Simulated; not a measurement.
# Os6Nd2Ge3, a composed functional: a self-consistent calculation at fixed positions

Program: an electronic-structure code (development build), plane waves with its own PAW datasets. The cell is a known structure type with other elements put in, at an estimated volume. It was generated, and needn't be a real material.

## Input

Lengths are in Å, energies in eV and positions fractional. Keys for the starting density, mixing and convergence are left out.

```yaml
crystal:
  lattice:
    - [7.510145, 0.0, 0.0]
    - [-3.755073, 6.503978, 0.0]
    - [0.0, 0.0, 4.01348]
  atoms:
    - { symbol: Os, position: [0.1897, 0.0, 0.0] }
    - { symbol: Os, position: [0.8103, 0.8103, 0.0] }
    - { symbol: Os, position: [0.0, 0.1897, 0.0] }
    - { symbol: Nd, position: [0.3333, 0.6667, 0.0] }
    - { symbol: Nd, position: [0.6667, 0.3333, 0.0] }
    - { symbol: Ge, position: [0.3827, 0.0, 0.5] }
    - { symbol: Ge, position: [0.6173, 0.6173, 0.5] }
    - { symbol: Ge, position: [0.0, 0.3827, 0.5] }
    - { symbol: Os, position: [0.7112, 0.0, 0.5] }
    - { symbol: Os, position: [0.2888, 0.2888, 0.5] }
    - { symbol: Os, position: [0.0, 0.7112, 0.5] }
kpoints:
  mp_grid: { grid: [3, 3, 5], shift: [0.0, 0.0, 0.5] }
magnetization:
  spin_polarized: false
scf:
  occupations: { method: fermi_dirac }
hamiltonian:
  pseudopotentials: { kind: paw }
  xc: { exchange: r2scan, correlation: pbesol }
basis:
  ecutwfc: 500
```

## Result

- Free energy: -96094.8250 eV per cell, -8735.8932 eV per atom (its zero depends on the PAW datasets)
- Energy extrapolated to zero smearing: -96094.3746 eV per cell
- Valence electrons: 166
- k-points at the start of the run: 23 (the crystal's symmetry wasn't imposed)
- Spin: not polarised

Electrons near each atom are the smooth valence density's integral over a sphere (radii in Å: Os 1.40, Nd 1.40, Ge 1.40). The spheres may overlap, only waves up to 11 Å⁻¹ are summed, and the values aren't ionic charges.

| Atom | Electrons |
|---|---|
| Os 1 | 15.19 |
| Os 2 | 15.19 |
| Os 3 | 15.19 |
| Nd 4 | 11.60 |
| Nd 5 | 11.60 |
| Ge 6 | 13.57 |
| Ge 7 | 13.57 |
| Ge 8 | 13.57 |
| Os 9 | 14.95 |
| Os 10 | 14.95 |
| Os 11 | 14.95 |

Long-wave Fourier components of the smooth valence density, as its integral over the cell times exp(-iG·r), in electrons:

| h k l | d, Å | Re | Im |
|---|---|---|---|
| 0 1 0 | 6.504 | 14.0 | 0.00 |
| 1 -1 0 | 6.504 | 14.0 | 0.00 |
| 1 0 0 | 6.504 | 14.0 | 0.00 |
| 0 0 1 | 4.013 | -15.9 | 0.00 |
| 1 -2 0 | 3.755 | -13.5 | -11.6 |
| 1 1 0 | 3.755 | -13.5 | -11.7 |
| 2 -1 0 | 3.755 | -13.5 | 11.6 |
| 0 1 1 | 3.416 | 10.0 | 0.00 |
| 0 1 -1 | 3.416 | 10.0 | 0.01 |
| 1 -1 1 | 3.416 | 10.0 | 0.00 |
| 1 -1 -1 | 3.416 | 9.99 | 0.00 |
| 1 0 1 | 3.416 | 10.0 | 0.01 |
| 1 0 -1 | 3.416 | 10.0 | 0.01 |
| 0 2 0 | 3.252 | -7.05 | 0.01 |

This state isn't known to be the ground state.
